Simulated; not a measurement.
# CrO2H, PBE: a self-consistent calculation at fixed positions

Program: an electronic-structure code (development build), plane waves with its own PAW datasets. The cell is strained, with displaced atoms. It was generated, and needn't be a real material.

## Input

Lengths are in Å, energies in eV and positions fractional. Keys for the starting density, mixing and convergence are left out.

```yaml
crystal:
  lattice:
    - [2.986707, 0.081982, -0.007233]
    - [-1.422355, 2.564684, 0.043111]
    - [-0.05822, -1.668466, 4.538944]
  atoms:
    - { symbol: Cr, position: [0.981887, 0.996868, 0.987448], spin: 3, spin_axis: [1.0, 0.0, 0.0] }
    - { symbol: O, position: [0.614852, 0.202946, 0.794808] }
    - { symbol: O, position: [0.414416, 0.783236, 0.234675] }
    - { symbol: H, position: [0.523474, 0.987439, 0.47179] }
kpoints:
  mp_grid: { grid: [7, 7, 4], shift: [0.5, 0.5, 0.5] }
magnetization:
  noncollinear: true
  spin_orbit: false
  spin_spiral: { q: [-0.305, -0.264, 0.059] }
scf:
  occupations: { method: fermi_dirac }
hamiltonian:
  pseudopotentials: { kind: paw }
  xc: pbe
basis:
  ecutwfc: 420
```

## Result

- Free energy: -4529.7521 eV per cell, -1132.4380 eV per atom (its zero depends on the PAW datasets)
- Energy extrapolated to zero smearing: -4529.7520 eV per cell
- Valence electrons: 27
- k-points at the start of the run: 98
- Spin: spinor wavefunctions

Electrons near each atom are the smooth valence density's integral over a sphere (radii in Å: Cr 1.40, O 0.95, H 0.66). The spheres may overlap, only waves up to 11 Å⁻¹ are summed, and the values aren't ionic charges. The spin moments are the program's own, under a smooth weight round each atom that overlaps its neighbours', so an atom can show some of a neighbour's spin and they needn't add up to the total. Each is in the spiral's frame at its atom.

| Atom | Electrons | Spin moment (x, y, z), μB |
|---|---|---|
| Cr 1 | 14.15 | 2.47, 0.00, 0.00 |
| O 2 | 5.79 | 0.17, -0.09, 0.00 |
| O 3 | 5.82 | 0.00, 0.04, 0.00 |
| H 4 | 0.82 | 0.01, -0.01, 0.00 |

Long-wave Fourier components of the smooth valence density, as the integral over the cell of the density times exp(-iG·r), in electrons:

| h k l | d, Å | Re | Im |
|---|---|---|---|
| 0 0 1 | 4.564 | 12.6 | 0.57 |
| 1 0 0 | 2.608 | 1.43 | 1.65 |
| 0 1 -1 | 2.542 | 0.75 | -1.44 |
| 1 -1 0 | 2.496 | 1.76 | 1.66 |
| 1 0 -1 | 2.464 | 11.8 | 0.17 |
| 0 1 0 | 2.457 | 10.4 | 0.27 |
| 1 -1 1 | 2.357 | 11.5 | 0.50 |
| 0 0 2 | 2.282 | 1.27 | 2.55 |
| 1 0 1 | 2.107 | 2.56 | 2.27 |
| 1 -1 -1 | 2.054 | 2.32 | 0.19 |
| 0 1 -2 | 2.042 | 3.47 | -1.87 |
| 0 1 1 | 1.915 | 11.7 | 0.25 |
| 1 0 -2 | 1.895 | 11.4 | 0.38 |
| 1 -1 2 | 1.840 | 10.4 | -0.17 |

This state isn't known to be the ground state.
